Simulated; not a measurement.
# Ca2Mn2Tl4, r2SCAN with spin-orbit coupling: a self-consistent calculation at fixed positions

Program: an electronic-structure code (development build), plane waves with its own PAW datasets. The cell is a known structure type with other elements put in, at an estimated volume. It was generated, and needn't be a real material.

## Input

Lengths are in Å, energies in eV and positions fractional. Keys for the starting density, mixing and convergence are left out.

```yaml
crystal:
  lattice:
    - [4.366669, 0.0, 0.0]
    - [0.0, 4.366669, 0.0]
    - [0.0, 0.0, 10.751711]
  atoms:
    - { symbol: Ca, position: [0.0, 0.5, 0.724] }
    - { symbol: Ca, position: [0.5, 0.0, 0.276] }
    - { symbol: Mn, position: [0.0, 0.0, 0.0], spin: 4.5, spin_axis: [1.0, 0.0, 0.0] }
    - { symbol: Mn, position: [0.5, 0.5, 0.0], spin: 4.5, spin_axis: [1.0, 0.0, 0.0] }
    - { symbol: Tl, position: [0.0, 0.0, 0.5] }
    - { symbol: Tl, position: [0.5, 0.5, 0.5] }
    - { symbol: Tl, position: [0.0, 0.5, 0.1615] }
    - { symbol: Tl, position: [0.5, 0.0, 0.8385] }
kpoints:
  mp_grid: { grid: [4, 4, 2], shift: [0.5, 0.5, 0.5] }
magnetization:
  noncollinear: true
  spin_orbit: true
scf:
  occupations: { method: fermi_dirac }
hamiltonian:
  pseudopotentials: { kind: paw_fr }
  xc: r2scan
basis:
  ecutwfc: 500
```

## Result

- Free energy: -57151.5254 eV per cell, -7143.9407 eV per atom (its zero depends on the PAW datasets)
- Energy extrapolated to zero smearing: -57151.4516 eV per cell
- Valence electrons: 102
- k-points at the start of the run: 4
- Spin: spinor wavefunctions
- Total spin moment of the cell: about (7.9, 0.0, 0.0) μB

Electrons near each atom are the smooth valence density's integral over a sphere (radii in Å: Ca 1.40, Mn 1.40, Tl 1.40). The spheres may overlap, only waves up to 11 Å⁻¹ are summed, and the values aren't ionic charges. The spin moments are the program's own, under a smooth weight round each atom that overlaps its neighbours', so an atom can show some of a neighbour's spin and they needn't add up to the total.

| Atom | Electrons | Spin moment (x, y, z), μB |
|---|---|---|
| Ca 1 | 8.37 | -0.03, 0.00, 0.00 |
| Ca 2 | 8.37 | -0.03, 0.00, 0.00 |
| Mn 3 | 13.99 | 3.83, 0.00, 0.00 |
| Mn 4 | 13.99 | 3.83, 0.00, 0.00 |
| Tl 5 | 11.40 | 0.03, 0.00, 0.00 |
| Tl 6 | 11.40 | 0.03, 0.00, 0.00 |
| Tl 7 | 11.51 | -0.06, 0.00, 0.00 |
| Tl 8 | 11.51 | -0.06, 0.00, 0.00 |

Long-wave Fourier components of the smooth valence density, as its integral over the cell times exp(-iG·r), in electrons:

| h k l | d, Å | Re | Im |
|---|---|---|---|
| 0 0 1 | 10.752 | 14.3 | 0.00 |
| 0 0 2 | 5.376 | 22.9 | 0.00 |
| 0 1 1 | 4.046 | 0.00 | 1.84 |
| 0 1 -1 | 4.046 | 0.00 | -1.84 |
| 1 0 1 | 4.046 | 0.00 | -1.84 |
| 1 0 -1 | 4.046 | 0.00 | 1.84 |
| 0 0 3 | 3.584 | -4.24 | 0.00 |
| 0 1 2 | 3.389 | 0.00 | 17.9 |
| 0 1 -2 | 3.389 | 0.00 | -17.9 |
| 1 0 2 | 3.389 | 0.00 | -17.9 |
| 1 0 -2 | 3.389 | 0.00 | 17.9 |
| 1 1 0 | 3.088 | 9.56 | 0.00 |
| 1 -1 0 | 3.088 | 9.56 | 0.00 |
| 1 1 1 | 2.968 | 1.48 | 0.00 |

This state isn't known to be the ground state.
